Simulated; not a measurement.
# O8CoW2Re2, r2SCAN: a self-consistent calculation at fixed positions

Program: an electronic-structure code (development build), plane waves with its own PAW datasets. The cell is a known structure type with other elements put in, at an estimated volume. It was generated, and needn't be a real material.

## Input

Lengths are in Å, energies in eV and positions fractional. Keys for the starting density, mixing and convergence are left out.

```yaml
crystal:
  lattice:
    - [4.989057, 0.0, 0.0]
    - [2.458026, 5.157355, 0.0]
    - [-0.151928, 2.252729, 5.519001]
  atoms:
    - { symbol: O, position: [0.033, 0.2413, 0.9237] }
    - { symbol: O, position: [0.967, 0.7587, 0.0763] }
    - { symbol: Co, position: [0.5, 0.0, 0.0] }
    - { symbol: W, position: [0.7374, 0.5335, 0.6644] }
    - { symbol: W, position: [0.2626, 0.4665, 0.3356] }
    - { symbol: O, position: [0.5492, 0.2783, 0.6668] }
    - { symbol: O, position: [0.4508, 0.7217, 0.3332] }
    - { symbol: O, position: [0.9554, 0.726, 0.5409] }
    - { symbol: O, position: [0.0446, 0.274, 0.4591] }
    - { symbol: O, position: [0.4868, 0.7506, 0.8065] }
    - { symbol: O, position: [0.5132, 0.2494, 0.1935] }
    - { symbol: Re, position: [0.977, 0.074, 0.257] }
    - { symbol: Re, position: [0.023, 0.926, 0.743] }
kpoints:
  mp_grid: { grid: [4, 4, 3], shift: [0.5, 0.0, 0.0] }
magnetization:
  spin_polarized: false
scf:
  occupations: { method: fermi_dirac }
  lower_state_search: "off"
hamiltonian:
  pseudopotentials: { kind: paw }
  xc: r2scan
basis:
  ecutwfc: 500
```

## Result

- Free energy: -52228.6379 eV per cell, -4017.5875 eV per atom (its zero depends on the PAW datasets)
- Energy extrapolated to zero smearing: -52228.4795 eV per cell
- Valence electrons: 123
- k-points at the start of the run: 24
- Spin: not polarised

Electrons near each atom are the smooth valence density's integral over a sphere (radii in Å: O 0.95, Co 1.39, W 1.40, Re 1.40). The spheres may overlap, only waves up to 11 Å⁻¹ are summed, and the values aren't ionic charges.

| Atom | Electrons |
|---|---|
| O 1 | 5.89 |
| O 2 | 5.89 |
| Co 3 | 16.59 |
| W 4 | 13.59 |
| W 5 | 13.59 |
| O 6 | 5.79 |
| O 7 | 5.79 |
| O 8 | 5.89 |
| O 9 | 5.89 |
| O 10 | 5.84 |
| O 11 | 5.84 |
| Re 12 | 13.93 |
| Re 13 | 13.93 |

Long-wave Fourier components of the smooth valence density, as its integral over the cell times exp(-iG·r), in electrons:

| h k l | d, Å | Re | Im |
|---|---|---|---|
| 0 0 1 | 5.519 | 0.26 | 0.00 |
| 0 1 0 | 4.775 | 12.2 | 0.00 |
| 0 1 1 | 4.564 | 14.4 | 0.00 |
| 1 1 0 | 4.426 | 3.66 | 0.00 |
| 1 0 0 | 4.416 | 5.46 | 0.00 |
| 1 0 -1 | 3.835 | 0.71 | 0.00 |
| 1 1 1 | 3.744 | -0.26 | 0.00 |
| 1 1 -1 | 3.220 | -23.5 | 0.00 |
| 1 0 1 | 3.158 | -24.5 | 0.00 |
| 0 1 -1 | 3.081 | 31.0 | 0.00 |
| 0 1 2 | 2.913 | 6.09 | 0.00 |
| 1 -1 -1 | 2.803 | -31.0 | 0.00 |
| 1 2 1 | 2.772 | -32.6 | 0.00 |
| 0 0 2 | 2.760 | -7.69 | 0.00 |

This state isn't known to be the ground state.
